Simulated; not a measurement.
# RuO2, a composed functional: a self-consistent calculation at fixed positions

Program: an electronic-structure code (development build), plane waves with its own PAW datasets. The cell is a known structure type with other elements put in, at an estimated volume. It was generated, and needn't be a real material.

## Input

Lengths are in Å, energies in eV and positions fractional. Keys for the starting density, mixing and convergence are left out.

```yaml
crystal:
  lattice:
    - [0.0, 2.350875, 2.350875]
    - [2.350875, 0.0, 2.350875]
    - [2.350875, 2.350875, 0.0]
  atoms:
    - { symbol: Ru, position: [0.0, 0.0, 0.0] }
    - { symbol: O, position: [0.25, 0.25, 0.25] }
    - { symbol: O, position: [0.75, 0.75, 0.75] }
kpoints:
  mp_grid: { grid: [4, 4, 4], shift: [0, 0, 0] }
magnetization:
  spin_polarized: false
scf:
  occupations: { method: fermi_dirac }
hamiltonian:
  pseudopotentials: { kind: paw }
  xc: { exchange: pbe, correlation: pbe, exx: { coeff: 0.225 } }
basis:
  ecutwfc: 420
```

## Result

The hybrid ran on the mesh above. Its free energy and density were then corrected to a 7×7×7 mesh, by adding the change that a PBE run showed between the two meshes.

- Free energy: -7012.0419 eV per cell, -2337.3473 eV per atom (its zero depends on the PAW datasets)
- Valence electrons: 28
- k-points at the start of the run: 8
- Spin: not polarised

Electrons near each atom are the smooth valence density's integral over a sphere (radii in Å: Ru 1.40, O 0.95). The spheres may overlap, only waves up to 11 Å⁻¹ are summed, and the values aren't ionic charges.

| Atom | Electrons |
|---|---|
| Ru 1 | 15.83 |
| O 2 | 5.83 |
| O 3 | 5.83 |

Long-wave Fourier components of the smooth valence density, as the integral over the cell of the density times exp(-iG·r), in electrons:

| h k l | d, Å | Re | Im |
|---|---|---|---|
| 0 0 1 | 2.715 | 8.63 | 0.00 |
| 0 1 0 | 2.715 | 8.63 | 0.00 |
| 1 0 0 | 2.715 | 8.63 | 0.00 |
| 1 1 1 | 2.715 | 8.63 | 0.00 |
| 0 1 -1 | 1.662 | 8.47 | 0.00 |
| 1 0 -1 | 1.662 | 8.47 | 0.00 |
| 1 1 2 | 1.662 | 8.47 | 0.00 |
| 1 -1 0 | 1.662 | 8.47 | 0.00 |
| 1 2 1 | 1.662 | 8.47 | 0.00 |
| 2 1 1 | 1.662 | 8.47 | 0.00 |
| 0 1 2 | 1.418 | 2.64 | 0.00 |
| 0 2 1 | 1.418 | 2.64 | 0.00 |
| 1 0 2 | 1.418 | 2.64 | 0.00 |
| 1 1 -1 | 1.418 | 2.64 | 0.00 |

This state isn't known to be the ground state.
